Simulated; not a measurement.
# Al4B4Ti2, a composed functional: a self-consistent calculation at fixed positions

Program: an electronic-structure code (development build), plane waves with its own PAW datasets. The cell is a known structure type with other elements put in, at an estimated volume. It was generated, and needn't be a real material.

## Input

Lengths are in Å, energies in eV and positions fractional. Keys for the starting density, mixing and convergence are left out.

```yaml
crystal:
  lattice:
    - [5.443669, 0.0, 0.0]
    - [0.0, 5.443669, 0.0]
    - [0.0, 0.0, 3.609411]
  atoms:
    - { symbol: Al, position: [0.163, 0.663, 0.5] }
    - { symbol: Al, position: [0.337, 0.163, 0.5] }
    - { symbol: Al, position: [0.837, 0.337, 0.5] }
    - { symbol: Al, position: [0.663, 0.837, 0.5] }
    - { symbol: B, position: [0.364, 0.864, 0.5] }
    - { symbol: B, position: [0.136, 0.364, 0.5] }
    - { symbol: B, position: [0.636, 0.136, 0.5] }
    - { symbol: B, position: [0.864, 0.636, 0.5] }
    - { symbol: Ti, position: [0.0, 0.0, 0.0] }
    - { symbol: Ti, position: [0.5, 0.5, 0.0] }
kpoints:
  mp_grid: { grid: [4, 4, 5], shift: [0.5, 0.5, 0.0] }
magnetization:
  spin_polarized: false
scf:
  occupations: { method: gaussian, width: 0.0114 }
  lower_state_search: "off"
hamiltonian:
  pseudopotentials: { kind: paw }
  xc:
    exchange: { pbe: { weight: 1.0, kappa: 1.196, mu: 0.2056 } }
    correlation: pbe
basis:
  ecutwfc: 420
```

## Result

- Free energy: -7737.0777 eV per cell, -773.7078 eV per atom (its zero depends on the PAW datasets)
- Energy extrapolated to zero smearing: -7737.0777 eV per cell
- Valence electrons: 48
- k-points at the start of the run: 9
- Spin: not polarised

Electrons near each atom are the smooth valence density's integral over a sphere (radii in Å: Al 1.40, B 1.15, Ti 1.40). The spheres may overlap, only waves up to 11 Å⁻¹ are summed, and the values aren't ionic charges.

| Atom | Electrons |
|---|---|
| Al 1 | 4.47 |
| Al 2 | 4.47 |
| Al 3 | 4.47 |
| Al 4 | 4.47 |
| B 5 | 3.81 |
| B 6 | 3.81 |
| B 7 | 3.81 |
| B 8 | 3.81 |
| Ti 9 | 10.85 |
| Ti 10 | 10.85 |

Long-wave Fourier components of the smooth valence density, as its integral over the cell times exp(-iG·r), in electrons:

| h k l | d, Å | Re | Im |
|---|---|---|---|
| 1 1 0 | 3.849 | 12.4 | 0.00 |
| 1 -1 0 | 3.849 | 12.4 | 0.00 |
| 0 0 1 | 3.609 | 4.76 | 0.00 |
| 0 2 0 | 2.722 | 11.8 | 0.00 |
| 2 0 0 | 2.722 | 11.8 | 0.00 |
| 1 1 1 | 2.633 | 15.5 | 0.00 |
| 1 1 -1 | 2.633 | 15.5 | 0.00 |
| 1 -1 1 | 2.633 | 15.5 | 0.00 |
| 1 -1 -1 | 2.633 | 15.5 | 0.00 |
| 1 2 0 | 2.434 | 3.16 | 0.00 |
| 1 -2 0 | 2.434 | -3.16 | 0.00 |
| 2 1 0 | 2.434 | -3.16 | 0.00 |
| 2 -1 0 | 2.434 | 3.16 | 0.00 |
| 0 2 1 | 2.173 | 11.1 | 0.00 |

This state isn't known to be the ground state.
